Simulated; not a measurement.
# Ba2AsReO6, PBE: a self-consistent calculation at fixed positions

Program: an electronic-structure code (development build), plane waves with its own PAW datasets. The cell is a known structure type with other elements put in, at an estimated volume. It was generated, and needn't be a real material.

## Input

Lengths are in Å, energies in eV and positions fractional. Keys for the starting density, mixing and convergence are left out.

```yaml
crystal:
  lattice:
    - [0.0, 4.188983, 4.188983]
    - [4.188983, 0.0, 4.188983]
    - [4.188983, 4.188983, 0.0]
  atoms:
    - { symbol: Ba, position: [0.25, 0.25, 0.25] }
    - { symbol: Ba, position: [0.75, 0.75, 0.75] }
    - { symbol: As, position: [0.5, 0.5, 0.5] }
    - { symbol: Re, position: [0.0, 0.0, 0.0] }
    - { symbol: O, position: [0.75, 0.25, 0.25] }
    - { symbol: O, position: [0.25, 0.75, 0.25] }
    - { symbol: O, position: [0.25, 0.75, 0.75] }
    - { symbol: O, position: [0.75, 0.25, 0.75] }
    - { symbol: O, position: [0.25, 0.25, 0.75] }
    - { symbol: O, position: [0.75, 0.75, 0.25] }
kpoints:
  mp_grid: { grid: [4, 4, 4], shift: [0.0, 0.0, 0.0] }
magnetization:
  spin_polarized: false
scf:
  occupations: { method: fermi_dirac }
  lower_state_search: "off"
hamiltonian:
  pseudopotentials: { kind: paw }
  xc: pbe
basis:
  ecutwfc: 420
```

## Result

- Free energy: -31031.4490 eV per cell, -3103.1449 eV per atom (its zero depends on the PAW datasets)
- Energy extrapolated to zero smearing: -31031.3255 eV per cell
- Valence electrons: 86
- k-points at the start of the run: 8
- Spin: not polarised

Electrons near each atom are the smooth valence density's integral over a sphere (radii in Å: Ba 1.40, As 1.40, Re 1.40, O 0.95). The spheres may overlap, only waves up to 11 Å⁻¹ are summed, and the values aren't ionic charges.

| Atom | Electrons |
|---|---|
| Ba 1 | 7.35 |
| Ba 2 | 7.35 |
| As 3 | 14.10 |
| Re 4 | 13.58 |
| O 5 | 5.63 |
| O 6 | 5.63 |
| O 7 | 5.63 |
| O 8 | 5.63 |
| O 9 | 5.63 |
| O 10 | 5.63 |

Long-wave Fourier components of the smooth valence density, as its integral over the cell times exp(-iG·r), in electrons:

| h k l | d, Å | Re | Im |
|---|---|---|---|
| 0 0 1 | 4.837 | -0.94 | 0.00 |
| 0 1 0 | 4.837 | -0.94 | 0.00 |
| 1 0 0 | 4.837 | -0.94 | 0.00 |
| 1 1 1 | 4.837 | -0.94 | 0.00 |
| 0 1 1 | 4.189 | 21.7 | 0.00 |
| 1 0 1 | 4.189 | 21.7 | 0.00 |
| 1 1 0 | 4.189 | 21.7 | 0.00 |
| 0 1 -1 | 2.962 | 15.5 | 0.00 |
| 1 0 -1 | 2.962 | 15.5 | 0.00 |
| 1 1 2 | 2.962 | 15.5 | 0.00 |
| 1 2 1 | 2.962 | 15.5 | 0.00 |
| 1 -1 0 | 2.962 | 15.5 | 0.00 |
| 2 1 1 | 2.962 | 15.5 | 0.00 |
| 0 1 2 | 2.526 | -2.20 | 0.00 |

This state isn't known to be the ground state.
